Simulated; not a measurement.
# PtCs2Cl6, a composed functional: a self-consistent calculation at fixed positions

Program: an electronic-structure code (development build), plane waves with its own PAW datasets. The cell is strained, with displaced atoms. It was generated, and needn't be a real material.

## Input

Lengths are in Å, energies in eV and positions fractional. Keys for the starting density, mixing and convergence are left out.

```yaml
crystal:
  lattice:
    - [-0.17599, 5.013968, 4.968453]
    - [4.944914, -0.230187, 5.02265]
    - [4.764631, 4.887883, -0.049904]
  atoms:
    - { symbol: Pt, position: [0.988018, 0.019784, 0.020018] }
    - { symbol: Cs, position: [0.231599, 0.27182, 0.253891] }
    - { symbol: Cs, position: [0.777224, 0.739039, 0.754862] }
    - { symbol: Cl, position: [0.719496, 0.208812, 0.301245] }
    - { symbol: Cl, position: [0.224081, 0.789147, 0.268188] }
    - { symbol: Cl, position: [0.250305, 0.779, 0.744733] }
    - { symbol: Cl, position: [0.747185, 0.272807, 0.770741] }
    - { symbol: Cl, position: [0.258451, 0.176372, 0.765368] }
    - { symbol: Cl, position: [0.846219, 0.77325, 0.166179] }
kpoints:
  mp_grid: { grid: [3, 3, 3], shift: [0.5, 0.0, 0.0] }
magnetization:
  spin_polarized: false
scf:
  occupations: { method: fermi_dirac, width: 0.013 }
  lower_state_search: "off"
hamiltonian:
  pseudopotentials: { kind: paw }
  xc: { exchange: r2scan, correlation: pbesol }
basis:
  ecutwfc: 500
```

## Result

- Free energy: -30472.5749 eV per cell, -3385.8417 eV per atom (its zero depends on the PAW datasets)
- Energy extrapolated to zero smearing: -30472.5749 eV per cell
- Valence electrons: 78
- k-points at the start of the run: 14
- Spin: not polarised

Electrons near each atom are the smooth valence density's integral over a sphere (radii in Å: Pt 1.40, Cs 1.40, Cl 1.28). The spheres may overlap, only waves up to 11 Å⁻¹ are summed, and the values aren't ionic charges.

| Atom | Electrons |
|---|---|
| Pt 1 | 17.34 |
| Cs 2 | 6.71 |
| Cs 3 | 6.71 |
| Cl 4 | 6.24 |
| Cl 5 | 6.20 |
| Cl 6 | 6.19 |
| Cl 7 | 6.19 |
| Cl 8 | 6.42 |
| Cl 9 | 6.68 |

Long-wave Fourier components of the smooth valence density, as the integral over the cell of the density times exp(-iG·r), in electrons:

| h k l | d, Å | Re | Im |
|---|---|---|---|
| 0 1 0 | 5.960 | 20.7 | -1.32 |
| 1 0 0 | 5.877 | 19.9 | -0.03 |
| 0 0 1 | 5.681 | 16.7 | -0.78 |
| 1 1 1 | 5.607 | 19.4 | -2.52 |
| 1 0 1 | 5.056 | 13.9 | -1.55 |
| 1 1 0 | 5.020 | 15.1 | 1.81 |
| 0 1 1 | 4.934 | 12.3 | -1.18 |
| 1 -1 0 | 3.663 | 10.9 | -4.52 |
| 0 1 -1 | 3.599 | 12.4 | 2.45 |
| 2 1 1 | 3.526 | 12.5 | 1.79 |
| 1 0 -1 | 3.519 | 13.7 | 5.91 |
| 1 2 1 | 3.518 | 12.0 | -9.62 |
| 1 1 2 | 3.412 | 10.8 | 1.75 |
| 1 -1 1 | 3.120 | 16.2 | -0.28 |

This state isn't known to be the ground state.
